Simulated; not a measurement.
# BiO3Co, HSE06: a self-consistent calculation at fixed positions

Program: an electronic-structure code (development build), plane waves with its own PAW datasets. The cell is a known structure type with other elements put in, at an estimated volume. It was generated, and needn't be a real material.

## Input

Lengths are in Å, energies in eV and positions fractional. Keys for the starting density, mixing and convergence are left out.

```yaml
crystal:
  lattice:
    - [3.823769, 0.0, 0.0]
    - [0.0, 3.823769, 0.0]
    - [0.0, 0.0, 3.823769]
  atoms:
    - { symbol: Bi, position: [0.0, 0.0, 0.0] }
    - { symbol: O, position: [0.5, 0.5, 0.0] }
    - { symbol: O, position: [0.0, 0.5, 0.5] }
    - { symbol: O, position: [0.5, 0.0, 0.5] }
    - { symbol: Co, position: [0.5, 0.5, 0.5], spin: 3.0 }
kpoints:
  mp_grid: { grid: [5, 5, 5], shift: [0, 0, 0] }
magnetization:
  spin_polarized: true
scf:
  occupations: { method: fermi_dirac, width: 0.0174 }
hamiltonian:
  pseudopotentials: { kind: paw }
  xc: hse06
basis:
  ecutwfc: 420
```

## Result

- Free energy: -19223.2857 eV per cell, -3844.6571 eV per atom (its zero depends on the PAW datasets)
- Energy extrapolated to zero smearing: -19223.2857 eV per cell
- Valence electrons: 50
- k-points at the start of the run: 10
- Spin: collinear, with every site's spin moment under 0.01 μB

Electrons near each atom are the smooth valence density's integral over a sphere (radii in Å: Bi 1.40, O 0.95, Co 1.39). The spheres may overlap, only waves up to 11 Å⁻¹ are summed, and the values aren't ionic charges.

| Atom | Electrons |
|---|---|
| Bi 1 | 12.34 |
| O 2 | 5.70 |
| O 3 | 5.70 |
| O 4 | 5.70 |
| Co 5 | 17.74 |

Long-wave Fourier components of the smooth valence density, as the integral over the cell of the density times exp(-iG·r), in electrons:

| h k l | d, Å | Re | Im |
|---|---|---|---|
| 0 0 1 | 3.824 | -9.20 | 0.00 |
| 0 1 0 | 3.824 | -9.20 | 0.00 |
| 1 0 0 | 3.824 | -9.20 | 0.00 |
| 0 1 1 | 2.704 | 14.5 | 0.00 |
| 0 1 -1 | 2.704 | 14.5 | 0.00 |
| 1 0 1 | 2.704 | 14.5 | 0.00 |
| 1 0 -1 | 2.704 | 14.5 | 0.00 |
| 1 1 0 | 2.704 | 14.5 | 0.00 |
| 1 -1 0 | 2.704 | 14.5 | 0.00 |
| 1 1 1 | 2.208 | 5.29 | 0.00 |
| 1 1 -1 | 2.208 | 5.29 | 0.00 |
| 1 -1 1 | 2.208 | 5.29 | 0.00 |
| 1 -1 -1 | 2.208 | 5.29 | 0.00 |
| 0 0 2 | 1.912 | 21.7 | 0.00 |

This state isn't known to be the ground state. A hybrid can settle in a wrong state on a partly filled d or f shell, so these values are doubtful.
